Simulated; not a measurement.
# K4Ag2As2, PBE: a self-consistent calculation at fixed positions

Program: an electronic-structure code (development build), plane waves with its own PAW datasets. The cell is a slab in vacuum. It was generated, and needn't be a real material.

## Input

Lengths are in Å, energies in eV and positions fractional. Keys for the starting density, mixing and convergence are left out.

```yaml
crystal:
  lattice:
    - [6.243256, 0.0, 0.0]
    - [-0.18005, -6.297397, 0.0]
    - [0.0, 0.0, 17.254393]
  atoms:
    - { symbol: K, position: [0.747916, 0.992143, 0.039514] }
    - { symbol: K, position: [0.311371, 0.177991, 0.258797] }
    - { symbol: K, position: [0.264098, 0.740592, 0.120287] }
    - { symbol: K, position: [0.784713, 0.413092, 0.147493] }
    - { symbol: Ag, position: [0.923009, 0.712452, 0.332372] }
    - { symbol: Ag, position: [0.453219, 0.663695, 0.334227] }
    - { symbol: As, position: [0.756475, 0.931838, 0.246826] }
    - { symbol: As, position: [0.243036, 0.302591, 0.054935] }
kpoints:
  mp_grid: { grid: [3, 3, 1], shift: [0.0, 0.5, 0.0] }
magnetization:
  spin_polarized: false
scf:
  occupations: { method: fermi_dirac }
  lower_state_search: "off"
hamiltonian:
  pseudopotentials: { kind: paw }
  xc: pbe
basis:
  ecutwfc: 420
```

## Result

- Free energy: -31043.1859 eV per cell, -3880.3982 eV per atom (its zero depends on the PAW datasets)
- Energy extrapolated to zero smearing: -31043.0705 eV per cell
- Valence electrons: 104
- k-points at the start of the run: 5
- Spin: not polarised

Electrons near each atom are the smooth valence density's integral over a sphere (radii in Å: K 1.40, Ag 1.40, As 1.40). The spheres may overlap, only waves up to 11 Å⁻¹ are summed, and the values aren't ionic charges.

| Atom | Electrons |
|---|---|
| K 1 | 7.81 |
| K 2 | 7.83 |
| K 3 | 7.86 |
| K 4 | 7.84 |
| Ag 5 | 18.04 |
| Ag 6 | 17.88 |
| As 7 | 14.00 |
| As 8 | 13.79 |

Long-wave Fourier components of the smooth valence density, as the integral over the cell of the density times exp(-iG·r), in electrons:

| h k l | d, Å | Re | Im |
|---|---|---|---|
| 0 0 1 | 17.254 | 15.2 | -76.2 |
| 0 0 2 | 8.627 | -24.0 | 2.45 |
| 0 1 0 | 6.297 | -1.01 | 21.1 |
| 1 0 0 | 6.241 | -2.05 | 3.09 |
| 0 1 1 | 5.916 | 28.8 | -23.4 |
| 0 1 -1 | 5.916 | -18.3 | -24.3 |
| 1 0 1 | 5.869 | 9.11 | -5.43 |
| 1 0 -1 | 5.869 | -5.31 | -9.83 |
| 0 0 3 | 5.752 | 34.6 | -4.12 |
| 0 1 2 | 5.087 | -33.3 | -27.3 |
| 0 1 -2 | 5.087 | 24.8 | -16.8 |
| 1 0 2 | 5.056 | -4.26 | -17.1 |
| 1 0 -2 | 5.056 | 8.81 | -11.7 |
| 1 -1 0 | 4.497 | 18.5 | 13.6 |

This state isn't known to be the ground state.
